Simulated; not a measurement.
# Os2Cl2O2H2, PBE: a self-consistent calculation at fixed positions

Program: an electronic-structure code (development build), plane waves with its own PAW datasets. The cell is a known structure type with other elements put in, then strained and with its atoms displaced. It was generated, and needn't be a real material.

## Input

Lengths are in Å, energies in eV and positions fractional. Keys for the starting density, mixing and convergence are left out.

```yaml
crystal:
  lattice:
    - [1.753358, 3.099741, -0.019022]
    - [-1.745171, 3.095014, -0.010657]
    - [-0.023473, -0.04808, 9.982588]
  atoms:
    - { symbol: Os, position: [0.329187, 0.325818, 0.999304] }
    - { symbol: Os, position: [0.656868, 0.658767, 0.499255] }
    - { symbol: Cl, position: [0.349677, 0.335316, 0.338179] }
    - { symbol: Cl, position: [0.658123, 0.68149, 0.836628] }
    - { symbol: O, position: [0.996922, 0.001384, 0.095203] }
    - { symbol: O, position: [0.995135, 0.007497, 0.598185] }
    - { symbol: H, position: [0.996055, 0.996388, 0.997164] }
    - { symbol: H, position: [0.99916, 0.992366, 0.500454] }
kpoints:
  mp_grid: { grid: [6, 6, 2], shift: [0.0, 0.0, 0.5] }
magnetization:
  spin_polarized: false
scf:
  occupations: { method: fermi_dirac }
  lower_state_search: "off"
hamiltonian:
  pseudopotentials: { kind: paw }
  xc: pbe
basis:
  ecutwfc: 420
```

## Result

- Free energy: -26085.7572 eV per cell, -3260.7196 eV per atom (its zero depends on the PAW datasets)
- Energy extrapolated to zero smearing: -26085.7403 eV per cell
- Valence electrons: 60
- k-points at the start of the run: 36
- Spin: not polarised

Electrons near each atom are the smooth valence density's integral over a sphere (radii in Å: Os 1.40, Cl 1.28, O 0.95, H 0.66). The spheres may overlap, only waves up to 11 Å⁻¹ are summed, and the values aren't ionic charges.

| Atom | Electrons |
|---|---|
| Os 1 | 14.61 |
| Os 2 | 14.61 |
| Cl 3 | 6.18 |
| Cl 4 | 6.17 |
| O 5 | 5.76 |
| O 6 | 5.76 |
| H 7 | 1.11 |
| H 8 | 1.12 |

Long-wave Fourier components of the smooth valence density, as its integral over the cell times exp(-iG·r), in electrons:

| h k l | d, Å | Re | Im |
|---|---|---|---|
| 0 0 1 | 9.982 | 0.01 | 0.14 |
| 0 0 2 | 4.991 | 25.8 | -0.22 |
| 0 0 3 | 3.327 | 0.23 | -0.16 |
| 1 1 0 | 3.097 | -2.27 | -0.53 |
| 1 0 0 | 3.050 | -3.50 | -0.09 |
| 0 1 0 | 3.043 | -2.50 | -0.48 |
| 1 1 -1 | 2.966 | -6.68 | 13.0 |
| 1 1 1 | 2.950 | 3.31 | 12.3 |
| 1 0 -1 | 2.924 | 5.34 | -12.5 |
| 0 1 -1 | 2.911 | 5.70 | -12.4 |
| 0 1 1 | 2.910 | -3.75 | -11.7 |
| 1 0 1 | 2.909 | -3.70 | -12.1 |
| 1 1 -2 | 2.643 | -2.43 | 9.19 |
| 1 1 2 | 2.620 | -2.84 | -10.5 |

This state isn't known to be the ground state.
